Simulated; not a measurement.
# Hf4Si4Pd4, r2SCAN: a self-consistent calculation at fixed positions

Program: an electronic-structure code (development build), plane waves with its own PAW datasets. The cell matches entry 1522279 of the Crystallography Open Database, at 0.978 times its volume per atom.

## Input

Lengths are in Å, energies in eV and positions fractional. Keys for the starting density, mixing and convergence are left out.

```yaml
crystal:
  lattice:
    - [6.520342, 0.0, 0.0]
    - [0.0, 3.844719, 0.0]
    - [0.0, 0.0, 7.507821]
  atoms:
    - { symbol: Hf, position: [0.0274, 0.25, 0.1815] }
    - { symbol: Hf, position: [0.4726, 0.75, 0.6815] }
    - { symbol: Hf, position: [0.5274, 0.25, 0.3185] }
    - { symbol: Hf, position: [0.9726, 0.75, 0.8185] }
    - { symbol: Si, position: [0.7645, 0.25, 0.6312] }
    - { symbol: Si, position: [0.7355, 0.75, 0.1312] }
    - { symbol: Si, position: [0.2645, 0.25, 0.8688] }
    - { symbol: Si, position: [0.2355, 0.75, 0.3688] }
    - { symbol: Pd, position: [0.1426, 0.25, 0.559] }
    - { symbol: Pd, position: [0.3574, 0.75, 0.059] }
    - { symbol: Pd, position: [0.6426, 0.25, 0.941] }
    - { symbol: Pd, position: [0.8574, 0.75, 0.441] }
kpoints:
  mp_grid: { grid: [3, 5, 3], shift: [0.0, 0.5, 0.5] }
magnetization:
  spin_polarized: false
scf:
  occupations: { method: cold, width: 0.1316 }
  lower_state_search: "off"
hamiltonian:
  pseudopotentials: { kind: paw }
  xc: r2scan
basis:
  ecutwfc: 500
```

## Result

- Free energy: -93443.1224 eV per cell, -7786.9269 eV per atom (its zero depends on the PAW datasets)
- Energy extrapolated to zero smearing: -93443.1224 eV per cell
- Valence electrons: 192
- k-points at the start of the run: 12
- Spin: not polarised

Electrons near each atom are the smooth valence density's integral over a sphere (radii in Å: Hf 1.40, Si 1.40, Pd 1.40). The spheres may overlap, only waves up to 11 Å⁻¹ are summed, and the values aren't ionic charges.

| Atom | Electrons |
|---|---|
| Hf 1 | 24.01 |
| Hf 2 | 24.01 |
| Hf 3 | 24.01 |
| Hf 4 | 24.01 |
| Si 5 | 3.89 |
| Si 6 | 3.89 |
| Si 7 | 3.89 |
| Si 8 | 3.89 |
| Pd 9 | 17.70 |
| Pd 10 | 17.70 |
| Pd 11 | 17.70 |
| Pd 12 | 17.70 |

Long-wave Fourier components of the smooth valence density, as its integral over the cell times exp(-iG·r), in electrons:

| h k l | d, Å | Re | Im |
|---|---|---|---|
| 1 0 1 | 4.923 | 0.27 | 0.00 |
| 1 0 -1 | 4.923 | 0.27 | 0.00 |
| 0 0 2 | 3.754 | -12.1 | 0.00 |
| 0 1 1 | 3.422 | -45.3 | 0.00 |
| 0 1 -1 | 3.422 | 45.3 | 0.00 |
| 2 0 0 | 3.260 | 52.6 | 0.00 |
| 1 0 2 | 3.253 | -30.1 | 0.00 |
| 1 0 -2 | 3.253 | 30.1 | 0.00 |
| 1 1 1 | 3.030 | 26.2 | 0.00 |
| 1 1 -1 | 3.030 | 26.2 | 0.00 |
| 1 -1 1 | 3.030 | -26.2 | 0.00 |
| 1 -1 -1 | 3.030 | -26.2 | 0.00 |
| 2 0 1 | 2.990 | -5.39 | 0.00 |
| 2 0 -1 | 2.990 | 5.39 | 0.00 |

This state isn't known to be the ground state.
